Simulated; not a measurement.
# B2Cr4, LDA with spin-orbit coupling: a self-consistent calculation at fixed positions

Program: an electronic-structure code (development build), plane waves with its own PAW datasets. The cell is a known structure type with other elements put in, then strained and with its atoms displaced. It was generated, and needn't be a real material.

## Input

Lengths are in Å, energies in eV and positions fractional. Keys for the starting density, mixing and convergence are left out.

```yaml
crystal:
  lattice:
    - [-0.004507, 4.030828, 4.082874]
    - [4.053402, 0.00269, 4.075677]
    - [4.0361, 4.006329, 0.019992]
  atoms:
    - { symbol: B, position: [0.999652, 0.977745, 0.00412] }
    - { symbol: B, position: [0.260005, 0.235013, 0.235798] }
    - { symbol: Cr, position: [0.625824, 0.607186, 0.63685], spin: 3, spin_axis: [0.70972, 0.70448, 0.00352] }
    - { symbol: Cr, position: [0.130529, 0.639689, 0.610808], spin: -3, spin_axis: [0.70972, 0.70448, 0.00352] }
    - { symbol: Cr, position: [0.638645, 0.621028, 0.116119], spin: 3, spin_axis: [0.70972, 0.70448, 0.00352] }
    - { symbol: Cr, position: [0.624547, 0.108245, 0.633756], spin: -3, spin_axis: [0.70972, 0.70448, 0.00352] }
kpoints:
  mp_grid: { grid: [4, 4, 4], shift: [0.0, 0.0, 0.5] }
magnetization:
  noncollinear: true
  spin_orbit: true
scf:
  occupations: { method: fermi_dirac, width: 0.07 }
hamiltonian:
  pseudopotentials: { kind: paw_fr }
  xc: lda
basis:
  ecutwfc: 420
```

## Result

- Free energy: -13574.2311 eV per cell, -2262.3718 eV per atom (its zero depends on the PAW datasets)
- Energy extrapolated to zero smearing: -13574.1958 eV per cell
- Valence electrons: 62
- k-points at the start of the run: 64
- Spin: spinor wavefunctions
- Total spin moment of the cell: about (-0.1, -0.1, 0.0) μB

Electrons near each atom are the smooth valence density's integral over a sphere (radii in Å: B 1.15, Cr 1.40). The spheres may overlap, only waves up to 11 Å⁻¹ are summed, and the values aren't ionic charges. The spin moments are the program's own, under a smooth weight round each atom that overlaps its neighbours', so an atom can show some of a neighbour's spin and they needn't add up to the total.

| Atom | Electrons | Spin moment (x, y, z), μB |
|---|---|---|
| B 1 | 1.88 | -0.01, -0.01, 0.00 |
| B 2 | 1.88 | -0.01, -0.01, 0.00 |
| Cr 3 | 12.85 | 2.31, 2.29, -0.03 |
| Cr 4 | 12.85 | -2.31, -2.29, -0.01 |
| Cr 5 | 12.86 | 2.28, 2.27, 0.05 |
| Cr 6 | 12.85 | -2.30, -2.29, -0.01 |

Long-wave Fourier components of the smooth valence density, as its integral over the cell times exp(-iG·r), in electrons:

| h k l | d, Å | Re | Im |
|---|---|---|---|
| 1 0 0 | 4.684 | -14.0 | 14.8 |
| 1 1 1 | 4.677 | -14.8 | -13.9 |
| 0 1 0 | 4.673 | -13.6 | 15.1 |
| 0 0 1 | 4.646 | -13.3 | 15.0 |
| 1 1 0 | 4.069 | 0.68 | 0.13 |
| 0 1 1 | 4.047 | -1.05 | -0.16 |
| 1 0 1 | 4.017 | -1.72 | -0.06 |
| 1 2 1 | 2.874 | 2.39 | -3.25 |
| 2 1 1 | 2.868 | 2.29 | 0.27 |
| 1 0 -1 | 2.865 | 2.40 | 3.42 |
| 1 -1 0 | 2.859 | 2.10 | -1.92 |
| 0 1 -1 | 2.849 | 2.07 | -0.94 |
| 1 1 2 | 2.843 | 2.12 | 0.64 |
| 2 2 1 | 2.455 | 13.0 | -10.5 |

A later search on this cell and these settings reached a lower state, so the state above isn't the ground state.
